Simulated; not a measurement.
# I2Sn2Na4S8, r2SCAN: a self-consistent calculation at fixed positions

Program: an electronic-structure code (development build), plane waves with its own PAW datasets. The cell is a slab in vacuum. It was generated, and needn't be a real material.

## Input

Lengths are in Å, energies in eV and positions fractional. Keys for the starting density, mixing and convergence are left out.

```yaml
crystal:
  lattice:
    - [6.936781, 0.0, 0.0]
    - [3.497421, -6.023541, 0.0]
    - [0.0, 0.0, 22.927772]
  atoms:
    - { symbol: I, position: [0.94523, 0.400316, 0.041] }
    - { symbol: I, position: [0.621758, 0.13644, 0.286076] }
    - { symbol: Sn, position: [0.944524, 0.407909, 0.234052] }
    - { symbol: Sn, position: [0.637442, 0.111294, 0.471456] }
    - { symbol: Na, position: [0.67951, 0.07752, 0.099749] }
    - { symbol: Na, position: [0.316206, 0.768648, 0.351675] }
    - { symbol: Na, position: [0.282509, 0.76212, 0.159625] }
    - { symbol: Na, position: [0.958242, 0.461669, 0.403883] }
    - { symbol: S, position: [0.62373, 0.780499, 0.011648] }
    - { symbol: S, position: [0.261361, 0.497566, 0.248103] }
    - { symbol: S, position: [0.918802, 0.217351, 0.146932] }
    - { symbol: S, position: [0.60742, 0.863072, 0.380726] }
    - { symbol: S, position: [0.249891, 0.54756, 0.079989] }
    - { symbol: S, position: [0.906126, 0.193624, 0.308575] }
    - { symbol: S, position: [0.634784, 0.83247, 0.203873] }
    - { symbol: S, position: [0.280274, 0.480822, 0.469364] }
kpoints:
  mp_grid: { grid: [3, 3, 1], shift: [0.5, 0.0, 0.0] }
magnetization:
  spin_polarized: false
scf:
  occupations: { method: fermi_dirac }
  lower_state_search: "off"
hamiltonian:
  pseudopotentials: { kind: paw }
  xc: r2scan
basis:
  ecutwfc: 500
```

## Result

- Free energy: -40334.3560 eV per cell, -2520.8973 eV per atom (its zero depends on the PAW datasets)
- Energy extrapolated to zero smearing: -40334.1774 eV per cell
- Valence electrons: 146
- k-points at the start of the run: 5
- Spin: not polarised

Electrons near each atom are the smooth valence density's integral over a sphere (radii in Å: I 1.40, Sn 1.40, Na 1.40, S 1.32). The spheres may overlap, only waves up to 11 Å⁻¹ are summed, and the values aren't ionic charges.

| Atom | Electrons |
|---|---|
| I 1 | 14.86 |
| I 2 | 15.07 |
| Sn 3 | 12.17 |
| Sn 4 | 11.99 |
| Na 5 | 8.20 |
| Na 6 | 8.22 |
| Na 7 | 8.33 |
| Na 8 | 8.23 |
| S 9 | 4.99 |
| S 10 | 5.19 |
| S 11 | 5.28 |
| S 12 | 5.23 |
| S 13 | 5.03 |
| S 14 | 5.51 |
| S 15 | 5.14 |
| S 16 | 5.17 |

Long-wave Fourier components of the smooth valence density, as its integral over the cell times exp(-iG·r), in electrons:

| h k l | d, Å | Re | Im |
|---|---|---|---|
| 0 0 1 | 22.928 | 3.81 | -92.1 |
| 0 0 2 | 11.464 | -3.13 | -1.35 |
| 0 0 3 | 7.643 | 4.87 | -17.7 |
| 1 1 0 | 6.024 | -11.2 | 6.39 |
| 0 1 0 | 6.024 | -7.80 | -18.4 |
| 1 0 0 | 5.999 | 2.25 | 22.4 |
| 1 1 1 | 5.826 | -0.82 | -19.3 |
| 1 1 -1 | 5.826 | -4.73 | -21.6 |
| 0 1 1 | 5.826 | -22.3 | 5.07 |
| 0 1 -1 | 5.826 | -0.31 | 0.98 |
| 1 0 1 | 5.803 | 27.9 | -0.26 |
| 1 0 -1 | 5.803 | 4.82 | 3.39 |
| 0 0 4 | 5.732 | 15.5 | -8.05 |
| 1 1 2 | 5.333 | -15.6 | -1.42 |

This state isn't known to be the ground state.
